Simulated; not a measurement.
# Sr15S16, r2SCAN: a self-consistent calculation at fixed positions

Program: an electronic-structure code (development build), plane waves with its own PAW datasets. The cell is a crystal's, with a point defect. It was generated, and needn't be a real material.

## Input

Lengths are in Å, energies in eV and positions fractional. Keys for the starting density, mixing and convergence are left out.

```yaml
crystal:
  lattice:
    - [-6.06034699, 6.06034699, 6.06034699]
    - [6.06034699, -6.06034699, 6.06034699]
    - [6.06034699, 6.06034699, -6.06034699]
  atoms:
    - { symbol: Sr, position: [0.0, 0.25, 0.75] }
    - { symbol: Sr, position: [0.0, 0.5, 0.5] }
    - { symbol: Sr, position: [0.0, 0.75, 0.25] }
    - { symbol: Sr, position: [0.25, 0.0, 0.75] }
    - { symbol: Sr, position: [0.25, 0.25, 0.5] }
    - { symbol: Sr, position: [0.25, 0.5, 0.25] }
    - { symbol: Sr, position: [0.25, 0.75, 0.0] }
    - { symbol: Sr, position: [0.5, 0.0, 0.5] }
    - { symbol: Sr, position: [0.5, 0.25, 0.25] }
    - { symbol: Sr, position: [0.5, 0.5, 0.0] }
    - { symbol: Sr, position: [0.5, 0.75, 0.75] }
    - { symbol: Sr, position: [0.75, 0.0, 0.25] }
    - { symbol: Sr, position: [0.75, 0.25, 0.0] }
    - { symbol: Sr, position: [0.75, 0.5, 0.75] }
    - { symbol: Sr, position: [0.75, 0.75, 0.5] }
    - { symbol: S, position: [0.5, 0.5, 0.5] }
    - { symbol: S, position: [0.5, 0.75, 0.25] }
    - { symbol: S, position: [0.5, 0.0, 0.0] }
    - { symbol: S, position: [0.5, 0.25, 0.75] }
    - { symbol: S, position: [0.75, 0.5, 0.25] }
    - { symbol: S, position: [0.75, 0.75, 0.0], spin: 0.1667 }
    - { symbol: S, position: [0.75, 0.0, 0.75], spin: 0.1667 }
    - { symbol: S, position: [0.75, 0.25, 0.5] }
    - { symbol: S, position: [0.0, 0.5, 0.0] }
    - { symbol: S, position: [0.0, 0.75, 0.75], spin: 0.1667 }
    - { symbol: S, position: [0.0, 0.0, 0.5] }
    - { symbol: S, position: [0.0, 0.25, 0.25], spin: 0.1667 }
    - { symbol: S, position: [0.25, 0.5, 0.75] }
    - { symbol: S, position: [0.25, 0.75, 0.5] }
    - { symbol: S, position: [0.25, 0.0, 0.25], spin: 0.1667 }
    - { symbol: S, position: [0.25, 0.25, 0.0], spin: 0.1667 }
kpoints:
  mp_grid: { grid: [2, 2, 2], shift: [0.0, 0.0, 0.0] }
magnetization:
  spin_polarized: true
scf:
  occupations: { method: fermi_dirac }
hamiltonian:
  pseudopotentials: { kind: paw }
  xc: r2scan
basis:
  ecutwfc: 500
total_charge: -1
```

## Result

- Free energy: -67885.5016 eV per cell, -2189.8549 eV per atom (its zero depends on the PAW datasets)
- Energy extrapolated to zero smearing: -67885.3722 eV per cell
- Valence electrons: 247
- k-points at the start of the run: 3
- Spin: collinear, with every site's spin moment under 0.01 μB

Electrons near each atom are the smooth valence density's integral over a sphere (radii in Å: Sr 1.40, S 1.32). The spheres may overlap, only waves up to 11 Å⁻¹ are summed, and the values aren't ionic charges.

| Atom | Electrons |
|---|---|
| Sr 1 | 8.02 |
| Sr 2 | 8.03 |
| Sr 3 | 8.02 |
| Sr 4 | 8.02 |
| Sr 5 | 8.02 |
| Sr 6 | 8.02 |
| Sr 7 | 8.02 |
| Sr 8 | 8.03 |
| Sr 9 | 8.02 |
| Sr 10 | 8.03 |
| Sr 11 | 8.02 |
| Sr 12 | 8.02 |
| Sr 13 | 8.02 |
| Sr 14 | 8.02 |
| Sr 15 | 8.02 |
| S 16 | 5.39 |
| S 17 | 5.39 |
| S 18 | 5.39 |
| S 19 | 5.39 |
| S 20 | 5.39 |
| S 21 | 5.31 |
| S 22 | 5.31 |
| S 23 | 5.39 |
| S 24 | 5.39 |
| S 25 | 5.31 |
| S 26 | 5.39 |
| S 27 | 5.31 |
| S 28 | 5.39 |
| S 29 | 5.39 |
| S 30 | 5.31 |
| S 31 | 5.31 |

Long-wave Fourier components of the smooth valence density, as its integral over the cell times exp(-iG·r), in electrons:

| h k l | d, Å | Re | Im |
|---|---|---|---|
| 0 0 1 | 8.571 | -8.63 | 0.00 |
| 0 1 0 | 8.571 | -8.63 | 0.00 |
| 0 1 -1 | 8.571 | -8.63 | 0.00 |
| 1 0 0 | 8.571 | -8.63 | 0.00 |
| 1 0 -1 | 8.571 | -8.63 | 0.00 |
| 1 -1 0 | 8.571 | -8.63 | 0.00 |
| 1 1 -1 | 6.060 | -7.63 | 0.00 |
| 1 -1 1 | 6.060 | -7.63 | 0.00 |
| 1 -1 -1 | 6.060 | -7.63 | 0.00 |
| 0 2 -1 | 4.948 | -7.03 | 0.00 |
| 1 1 0 | 4.948 | -7.03 | 0.00 |
| 1 1 -2 | 4.948 | -7.03 | 0.00 |
| 2 0 -1 | 4.948 | -7.03 | 0.00 |
| 0 1 1 | 4.948 | -7.03 | 0.00 |

This state isn't known to be the ground state.
